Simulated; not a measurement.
# MnSe4Cu2Zn, r2SCAN with spin-orbit coupling: a self-consistent calculation at fixed positions

Program: an electronic-structure code (development build), plane waves with its own PAW datasets. The cell is a known structure type with other elements put in, at an estimated volume. It was generated, and needn't be a real material.

## Input

Lengths are in Å, energies in eV and positions fractional. Keys for the starting density, mixing and convergence are left out.

```yaml
crystal:
  lattice:
    - [0.0, 5.614591, 0.0]
    - [5.614591, 0.0, 0.0]
    - [2.807295, 2.807295, -5.59554]
  atoms:
    - { symbol: Mn, position: [0.5, 0.5, 0.0], spin: 4.5, spin_axis: [0.40917, 0.40917, -0.81557] }
    - { symbol: Se, position: [0.6301, 0.6301, 0.2572] }
    - { symbol: Se, position: [0.3699, 0.8873, 0.7428] }
    - { symbol: Se, position: [0.1127, 0.1127, 0.2572] }
    - { symbol: Se, position: [0.8873, 0.3699, 0.7428] }
    - { symbol: Cu, position: [0.75, 0.25, 0.5], spin: 1, spin_axis: [0.40917, 0.40917, -0.81557] }
    - { symbol: Cu, position: [0.25, 0.75, 0.5], spin: 1, spin_axis: [0.40917, 0.40917, -0.81557] }
    - { symbol: Zn, position: [0.0, 0.0, 0.0] }
kpoints:
  mp_grid: { grid: [4, 4, 3], shift: [0.0, 0.0, 0.5] }
magnetization:
  noncollinear: true
  spin_orbit: true
scf:
  occupations: { method: gaussian, width: 0.0924 }
hamiltonian:
  pseudopotentials: { kind: paw_fr }
  xc: r2scan
basis:
  ecutwfc: 500
```

## Result

- Free energy: -42388.7847 eV per cell, -5298.5981 eV per atom (its zero depends on the PAW datasets)
- Energy extrapolated to zero smearing: -42388.7768 eV per cell
- Valence electrons: 129
- k-points at the start of the run: 26
- Spin: spinor wavefunctions
- Total spin moment of the cell: about (1.2, 1.2, -2.5) μB

Electrons near each atom are the smooth valence density's integral over a sphere (radii in Å: Mn 1.40, Se 1.40, Cu 1.40, Zn 1.40). The spheres may overlap, only waves up to 11 Å⁻¹ are summed, and the values aren't ionic charges. The spin moments are the program's own, under a smooth weight round each atom that overlaps its neighbours', so an atom can show some of a neighbour's spin and they needn't add up to the total.

| Atom | Electrons | Spin moment (x, y, z), μB |
|---|---|---|
| Mn 1 | 14.04 | 1.59, 1.59, -3.16 |
| Se 2 | 15.16 | -0.05, -0.05, 0.10 |
| Se 3 | 15.17 | -0.05, -0.05, 0.09 |
| Se 4 | 15.16 | -0.05, -0.05, 0.10 |
| Se 5 | 15.17 | -0.05, -0.05, 0.09 |
| Cu 6 | 18.53 | -0.12, -0.12, 0.24 |
| Cu 7 | 18.53 | -0.12, -0.12, 0.24 |
| Zn 8 | 11.44 | 0.00, 0.00, 0.01 |

Long-wave Fourier components of the smooth valence density, as its integral over the cell times exp(-iG·r), in electrons:

| h k l | d, Å | Re | Im |
|---|---|---|---|
| 0 0 1 | 5.596 | -13.6 | 0.00 |
| 0 1 0 | 5.018 | -0.40 | 0.00 |
| 1 0 0 | 5.018 | -0.40 | 0.00 |
| 0 1 1 | 5.018 | -0.40 | 0.00 |
| 1 0 1 | 5.018 | -0.40 | 0.00 |
| 1 -1 0 | 3.970 | -10.7 | 0.00 |
| 1 1 1 | 3.970 | -10.7 | 0.00 |
| 1 1 0 | 3.238 | 49.5 | -45.5 |
| 1 -1 1 | 3.238 | 49.5 | -45.5 |
| 1 -1 -1 | 3.238 | 49.5 | 45.5 |
| 1 1 2 | 3.238 | 49.5 | 45.5 |
| 0 1 -1 | 3.107 | -3.76 | 0.00 |
| 1 0 -1 | 3.107 | -3.76 | 0.00 |
| 0 1 2 | 3.107 | -3.76 | 0.00 |

This state isn't known to be the ground state.
